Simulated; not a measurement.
# P6O8As, a composed functional: a self-consistent calculation at fixed positions

Program: an electronic-structure code (development build), plane waves with its own PAW datasets. The cell is a crystal's, with a point defect. It was generated, and needn't be a real material.

## Input

Lengths are in Å, energies in eV and positions fractional. Keys for the starting density, mixing and convergence are left out.

```yaml
crystal:
  lattice:
    - [0.000128, 4.595377, 4.592142]
    - [4.579067, -0.000604, 4.592875]
    - [4.58032, 4.597363, -0.001858]
  atoms:
    - { symbol: P, position: [0.126606, 0.14934, 0.078784] }
    - { symbol: P, position: [0.857746, 0.897119, 0.873173] }
    - { symbol: P, position: [0.509295, 0.502043, 0.496643] }
    - { symbol: P, position: [0.981749, 0.522792, 0.504465] }
    - { symbol: P, position: [0.492325, 0.513975, 0.992817] }
    - { symbol: P, position: [0.467062, 0.991489, 0.539867] }
    - { symbol: O, position: [0.255998, 0.251115, 0.260757] }
    - { symbol: O, position: [0.285595, 0.727049, 0.736125] }
    - { symbol: O, position: [0.259104, 0.233164, 0.731494] }
    - { symbol: O, position: [0.725195, 0.289091, 0.739633] }
    - { symbol: O, position: [0.718451, 0.291332, 0.251417] }
    - { symbol: O, position: [0.718389, 0.758499, 0.723583] }
    - { symbol: O, position: [0.278341, 0.725913, 0.25671] }
    - { symbol: O, position: [0.742737, 0.728371, 0.296821] }
    - { symbol: As, position: [0.469914, 0.184985, 0.85977] }
kpoints:
  mp_grid: { grid: [4, 4, 4], shift: [0.0, 0.5, 0.5] }
magnetization:
  spin_polarized: false
scf:
  occupations: { method: fermi_dirac }
  lower_state_search: "off"
hamiltonian:
  pseudopotentials: { kind: paw }
  xc: { exchange: r2scan, correlation: pbe }
basis:
  ecutwfc: 500
```

## Result

- Free energy: -13939.0319 eV per cell, -929.2688 eV per atom (its zero depends on the PAW datasets)
- Energy extrapolated to zero smearing: -13938.9669 eV per cell
- Valence electrons: 93
- k-points at the start of the run: 32
- Spin: not polarised

Electrons near each atom are the smooth valence density's integral over a sphere (radii in Å: P 1.39, O 0.95, As 1.40). The spheres may overlap, only waves up to 11 Å⁻¹ are summed, and the values aren't ionic charges.

| Atom | Electrons |
|---|---|
| P 1 | 4.93 |
| P 2 | 4.23 |
| P 3 | 4.60 |
| P 4 | 4.06 |
| P 5 | 4.12 |
| P 6 | 4.31 |
| O 7 | 5.52 |
| O 8 | 5.58 |
| O 9 | 5.87 |
| O 10 | 5.79 |
| O 11 | 5.52 |
| O 12 | 5.60 |
| O 13 | 5.49 |
| O 14 | 5.53 |
| As 15 | 15.96 |

Long-wave Fourier components of the smooth valence density, as its integral over the cell times exp(-iG·r), in electrons:

| h k l | d, Å | Re | Im |
|---|---|---|---|
| 0 0 1 | 5.302 | 2.35 | 11.6 |
| 0 1 0 | 5.300 | -1.04 | -11.3 |
| 1 1 1 | 5.299 | -7.50 | 1.26 |
| 1 0 0 | 5.299 | -20.7 | -2.56 |
| 1 0 1 | 4.597 | -5.08 | -13.4 |
| 1 1 0 | 4.593 | -7.04 | 6.18 |
| 0 1 1 | 4.580 | 12.6 | -3.27 |
| 0 1 -1 | 3.250 | -0.42 | -13.8 |
| 2 1 1 | 3.248 | 6.50 | 1.63 |
| 1 1 2 | 3.245 | -12.1 | -6.67 |
| 1 -1 0 | 3.244 | 2.69 | -10.8 |
| 1 0 -1 | 3.244 | -3.95 | 6.47 |
| 1 2 1 | 3.243 | -6.89 | 10.0 |
| 1 0 2 | 2.772 | 2.71 | -8.11 |

This state isn't known to be the ground state.
